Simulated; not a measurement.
# ScGaNi2, r2SCANh: a self-consistent calculation at fixed positions

Program: an electronic-structure code (development build), plane waves with its own PAW datasets. The cell is strained, with displaced atoms. It was generated, and needn't be a real material.

## Input

Lengths are in Å, energies in eV and positions fractional. Keys for the starting density, mixing and convergence are left out.

```yaml
crystal:
  lattice:
    - [0.009095, 2.943895, 2.96843]
    - [2.993086, 0.013816, 2.963709]
    - [3.011436, 2.957524, -0.004533]
  atoms:
    - { symbol: Sc, position: [0.510912, 0.496136, 0.512679], spin: 0.0 }
    - { symbol: Ga, position: [0.993388, 0.995191, 0.000256], spin: 0.0 }
    - { symbol: Ni, position: [0.239101, 0.249515, 0.253581], spin: 2.0 }
    - { symbol: Ni, position: [0.755295, 0.761233, 0.733009], spin: 2.0 }
kpoints:
  mp_grid: { grid: [5, 5, 5], shift: [0, 0, 0] }
magnetization:
  spin_polarized: true
scf:
  occupations: { method: fermi_dirac, width: 0.0844 }
hamiltonian:
  pseudopotentials: { kind: paw }
  xc: r2scanh
basis:
  ecutwfc: 500
```

## Result

- Free energy: -17620.3483 eV per cell, -4405.0871 eV per atom (its zero depends on the PAW datasets)
- Energy extrapolated to zero smearing: -17620.3368 eV per cell
- Valence electrons: 60
- k-points at the start of the run: 63
- Spin: collinear
- Total spin moment of the cell: about 1.7 μB

Electrons near each atom are the smooth valence density's integral over a sphere (radii in Å: Sc 1.40, Ga 1.40, Ni 1.38). The spheres may overlap, only waves up to 11 Å⁻¹ are summed, and the values aren't ionic charges. The spin moments are the program's own, from other spheres that don't overlap.

| Atom | Electrons | Spin moment, μB |
|---|---|---|
| Sc 1 | 10.00 | 0.02 |
| Ga 2 | 12.56 | 0.07 |
| Ni 3 | 17.92 | 0.81 |
| Ni 4 | 17.92 | 0.80 |

Long-wave Fourier components of the smooth valence density, as the integral over the cell of the density times exp(-iG·r), in electrons:

| h k l | d, Å | Re | Im |
|---|---|---|---|
| 0 0 1 | 3.443 | 0.86 | 0.47 |
| 1 1 1 | 3.436 | 2.08 | 1.55 |
| 1 0 0 | 3.422 | 4.21 | 0.92 |
| 0 1 0 | 3.415 | 3.79 | 0.09 |
| 0 1 1 | 2.998 | -11.8 | -0.32 |
| 1 1 0 | 2.968 | -11.7 | 0.81 |
| 1 0 1 | 2.944 | -11.8 | -2.19 |
| 1 0 -1 | 2.112 | 33.3 | -0.17 |
| 1 1 2 | 2.110 | 33.2 | 1.11 |
| 1 2 1 | 2.106 | 33.2 | 0.12 |
| 1 -1 0 | 2.091 | 33.1 | 0.81 |
| 2 1 1 | 2.090 | 32.9 | 0.93 |
| 0 1 -1 | 2.090 | 32.9 | -0.97 |
| 0 1 2 | 1.809 | 4.68 | 0.73 |

This state isn't known to be the ground state.
